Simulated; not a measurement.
# Br12Ir4, PBE: a self-consistent calculation at fixed positions

Program: an electronic-structure code (development build), plane waves with its own PAW datasets. The cell is a known structure type with other elements put in, at an estimated volume. It was generated, and needn't be a real material.

## Input

Lengths are in Å, energies in eV and positions fractional. Keys for the starting density, mixing and convergence are left out.

```yaml
crystal:
  lattice:
    - [-3.647736, 5.148818, 0.0]
    - [3.647736, 0.0, 10.927461]
    - [3.647736, 5.148818, 0.0]
  atoms:
    - { symbol: Br, position: [0.2784, 0.0746, 0.4476] }
    - { symbol: Br, position: [0.7962, 0.0746, 0.9778] }
    - { symbol: Br, position: [0.9778, 0.4254, 0.7962] }
    - { symbol: Br, position: [0.4476, 0.4254, 0.2784] }
    - { symbol: Br, position: [0.7216, 0.9254, 0.5524] }
    - { symbol: Br, position: [0.2038, 0.9254, 0.0222] }
    - { symbol: Br, position: [0.0222, 0.5746, 0.2038] }
    - { symbol: Br, position: [0.5524, 0.5746, 0.7216] }
    - { symbol: Ir, position: [0.04164, 0.08328, 0.20836] }
    - { symbol: Ir, position: [0.20836, 0.41672, 0.04164] }
    - { symbol: Ir, position: [0.95836, 0.91672, 0.79164] }
    - { symbol: Ir, position: [0.79164, 0.58328, 0.95836] }
    - { symbol: Br, position: [0.3445, 0.25, 0.9055] }
    - { symbol: Br, position: [0.9055, 0.25, 0.3445] }
    - { symbol: Br, position: [0.6555, 0.75, 0.0945] }
    - { symbol: Br, position: [0.0945, 0.75, 0.6555] }
kpoints:
  mp_grid: { grid: [3, 2, 3], shift: [0.0, 0.0, 0.0] }
magnetization:
  spin_polarized: false
scf:
  occupations: { method: cold, width: 0.026 }
  lower_state_search: "off"
hamiltonian:
  pseudopotentials: { kind: paw }
  xc: pbe
basis:
  ecutwfc: 420
```

## Result

- Free energy: -81143.3183 eV per cell, -5071.4574 eV per atom (its zero depends on the PAW datasets)
- Energy extrapolated to zero smearing: -81143.3183 eV per cell
- Valence electrons: 152
- k-points at the start of the run: 8
- Spin: not polarised

Electrons near each atom are the smooth valence density's integral over a sphere (radii in Å: Br 1.40, Ir 1.40). The spheres may overlap, only waves up to 11 Å⁻¹ are summed, and the values aren't ionic charges.

| Atom | Electrons |
|---|---|
| Br 1 | 6.17 |
| Br 2 | 6.17 |
| Br 3 | 6.17 |
| Br 4 | 6.17 |
| Br 5 | 6.17 |
| Br 6 | 6.17 |
| Br 7 | 6.17 |
| Br 8 | 6.17 |
| Ir 9 | 16.12 |
| Ir 10 | 16.12 |
| Ir 11 | 16.12 |
| Ir 12 | 16.12 |
| Br 13 | 6.24 |
| Br 14 | 6.24 |
| Br 15 | 6.24 |
| Br 16 | 6.24 |

Long-wave Fourier components of the smooth valence density, as the integral over the cell of the density times exp(-iG·r), in electrons:

| h k l | d, Å | Re | Im |
|---|---|---|---|
| 0 0 1 | 5.744 | 40.0 | 0.00 |
| 0 1 1 | 5.744 | -40.0 | 0.00 |
| 1 0 0 | 5.744 | 40.0 | 0.00 |
| 1 -1 0 | 5.744 | 40.0 | 0.00 |
| 0 2 0 | 5.464 | 32.3 | 0.00 |
| 1 1 1 | 4.658 | -28.5 | 0.00 |
| 1 -1 1 | 4.658 | 28.5 | 0.00 |
| 0 1 -1 | 4.610 | 2.84 | 0.00 |
| 0 2 1 | 4.610 | -2.84 | 0.00 |
| 1 1 0 | 4.610 | -2.84 | 0.00 |
| 1 -2 0 | 4.610 | -2.84 | 0.00 |
| 0 3 1 | 3.523 | -27.2 | 0.00 |
| 0 2 -1 | 3.523 | 27.2 | 0.00 |
| 1 2 0 | 3.523 | 27.2 | 0.00 |

This state isn't known to be the ground state.
